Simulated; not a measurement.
# K2CaF8Hf, r2SCAN: a self-consistent calculation at fixed positions

Program: an electronic-structure code (development build), plane waves with its own PAW datasets. The cell is a known structure type with other elements put in, at an estimated volume. It was generated, and needn't be a real material.

## Input

Lengths are in Å, energies in eV and positions fractional. Keys for the starting density, mixing and convergence are left out.

```yaml
crystal:
  lattice:
    - [0.0, 5.662436, 0.0]
    - [5.662436, 0.0, 0.0]
    - [2.831218, 2.831218, -5.835537]
  atoms:
    - { symbol: K, position: [0.5, 0.5, 0.0] }
    - { symbol: Ca, position: [0.0, 0.0, 0.0] }
    - { symbol: F, position: [0.557, 0.6979, 0.1796] }
    - { symbol: F, position: [0.3021, 0.7366, 0.8204] }
    - { symbol: F, position: [0.2634, 0.1225, 0.1796] }
    - { symbol: F, position: [0.8775, 0.443, 0.8204] }
    - { symbol: F, position: [0.0072, 0.609, 0.3592] }
    - { symbol: F, position: [0.391, 0.3664, 0.6408] }
    - { symbol: F, position: [0.6336, 0.0318, 0.3592] }
    - { symbol: F, position: [0.9682, 0.9928, 0.6408] }
    - { symbol: Hf, position: [0.25, 0.75, 0.5] }
    - { symbol: K, position: [0.75, 0.25, 0.5] }
kpoints:
  mp_grid: { grid: [4, 4, 3], shift: [0.0, 0.0, 0.0] }
magnetization:
  spin_polarized: false
scf:
  occupations: { method: fermi_dirac }
  lower_state_search: "off"
hamiltonian:
  pseudopotentials: { kind: paw }
  xc: r2scan
basis:
  ecutwfc: 500
```

## Result

- Free energy: -27133.5649 eV per cell, -2261.1304 eV per atom (its zero depends on the PAW datasets)
- Energy extrapolated to zero smearing: -27133.5649 eV per cell
- Valence electrons: 110
- k-points at the start of the run: 26
- Spin: not polarised

Electrons near each atom are the smooth valence density's integral over a sphere (radii in Å: K 1.40, Ca 1.40, F 0.96, Hf 1.40). The spheres may overlap, only waves up to 11 Å⁻¹ are summed, and the values aren't ionic charges.

| Atom | Electrons |
|---|---|
| K 1 | 8.38 |
| Ca 2 | 8.20 |
| F 3 | 6.73 |
| F 4 | 6.73 |
| F 5 | 6.73 |
| F 6 | 6.73 |
| F 7 | 6.73 |
| F 8 | 6.73 |
| F 9 | 6.73 |
| F 10 | 6.73 |
| Hf 11 | 23.30 |
| K 12 | 8.36 |

Long-wave Fourier components of the smooth valence density, as its integral over the cell times exp(-iG·r), in electrons:

| h k l | d, Å | Re | Im |
|---|---|---|---|
| 0 0 1 | 5.835 | -19.9 | 0.00 |
| 0 1 0 | 5.095 | -0.14 | 18.7 |
| 0 1 1 | 5.095 | -0.14 | -18.7 |
| 1 0 0 | 5.095 | -0.14 | -18.7 |
| 1 0 1 | 5.095 | -0.14 | 18.7 |
| 1 1 1 | 4.004 | -14.3 | 0.00 |
| 1 -1 0 | 4.004 | -14.3 | 0.00 |
| 1 1 0 | 3.301 | 32.5 | -0.21 |
| 1 1 2 | 3.301 | 32.5 | 0.21 |
| 1 -1 1 | 3.301 | 32.5 | -0.21 |
| 1 -1 -1 | 3.301 | 32.5 | 0.21 |
| 0 1 2 | 3.207 | -6.06 | 2.36 |
| 0 1 -1 | 3.207 | -6.06 | -2.36 |
| 1 0 2 | 3.207 | -6.06 | -2.36 |

This state isn't known to be the ground state.
